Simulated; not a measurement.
# Cu10Ce2, a composed functional: a self-consistent calculation at fixed positions

Program: an electronic-structure code (development build), plane waves with its own PAW datasets. The cell is a slab in vacuum. It was generated, and needn't be a real material.

## Input

Lengths are in Å, energies in eV and positions fractional. Keys for the starting density, mixing and convergence are left out.

```yaml
crystal:
  lattice:
    - [5.377602, 0.0, 0.0]
    - [2.856739, -4.42222, 0.0]
    - [0.0, 0.0, 17.168566]
  atoms:
    - { symbol: Cu, position: [0.295138, 0.35464, 0.187777] }
    - { symbol: Cu, position: [0.296242, 0.379752, 0.434776] }
    - { symbol: Cu, position: [0.663544, 0.681376, 0.18739] }
    - { symbol: Cu, position: [0.639387, 0.702208, 0.436753] }
    - { symbol: Cu, position: [0.503586, 0.497185, 0.067985] }
    - { symbol: Cu, position: [0.492904, 0.530172, 0.306527] }
    - { symbol: Cu, position: [0.00597, 0.508126, 0.073543] }
    - { symbol: Cu, position: [0.974191, 0.526815, 0.307711] }
    - { symbol: Cu, position: [0.492766, 0.023968, 0.067562] }
    - { symbol: Cu, position: [0.48096, 0.039949, 0.313158] }
    - { symbol: Ce, position: [0.985833, 0.019994, 0.182242] }
    - { symbol: Ce, position: [0.978229, 0.032808, 0.435957] }
kpoints:
  mp_grid: { grid: [4, 4, 1], shift: [0.0, 0.0, 0.0] }
magnetization:
  spin_polarized: false
scf:
  occupations: { method: fermi_dirac }
  lower_state_search: "off"
hamiltonian:
  pseudopotentials: { kind: paw }
  xc: { exchange: r2scan, correlation: pbe }
basis:
  ecutwfc: 500
```

## Result

- Free energy: -79479.0874 eV per cell, -6623.2573 eV per atom (its zero depends on the PAW datasets)
- Energy extrapolated to zero smearing: -79478.7712 eV per cell
- Valence electrons: 214
- k-points at the start of the run: 10
- Spin: not polarised

Electrons near each atom are the smooth valence density's integral over a sphere (radii in Å: Cu 1.40, Ce 1.40). The spheres may overlap, only waves up to 11 Å⁻¹ are summed, and the values aren't ionic charges.

| Atom | Electrons |
|---|---|
| Cu 1 | 18.67 |
| Cu 2 | 18.39 |
| Cu 3 | 18.64 |
| Cu 4 | 18.38 |
| Cu 5 | 18.36 |
| Cu 6 | 18.49 |
| Cu 7 | 18.49 |
| Cu 8 | 18.59 |
| Cu 9 | 18.44 |
| Cu 10 | 18.59 |
| Ce 11 | 9.23 |
| Ce 12 | 9.20 |

Long-wave Fourier components of the smooth valence density, as the integral over the cell of the density times exp(-iG·r), in electrons:

| h k l | d, Å | Re | Im |
|---|---|---|---|
| 0 0 1 | 17.169 | 4.55 | -141 |
| 0 0 2 | 8.584 | -5.57 | -4.66 |
| 0 0 3 | 5.723 | 4.11 | -52.7 |
| 1 1 0 | 4.672 | -54.6 | 2.86 |
| 1 0 0 | 4.517 | -47.8 | -4.31 |
| 1 1 1 | 4.508 | -2.93 | 39.6 |
| 1 1 -1 | 4.508 | -4.90 | -35.2 |
| 0 1 0 | 4.422 | -53.5 | 3.89 |
| 1 0 1 | 4.368 | -5.83 | 31.4 |
| 1 0 -1 | 4.368 | -0.87 | -29.8 |
| 0 0 4 | 4.292 | -7.50 | -17.4 |
| 0 1 1 | 4.282 | -1.00 | 31.7 |
| 0 1 -1 | 4.282 | -6.85 | -41.1 |
| 1 1 2 | 4.104 | 5.06 | 5.05 |

This state isn't known to be the ground state. Spin polarisation was switched off, and a magnetic state may lie much lower.
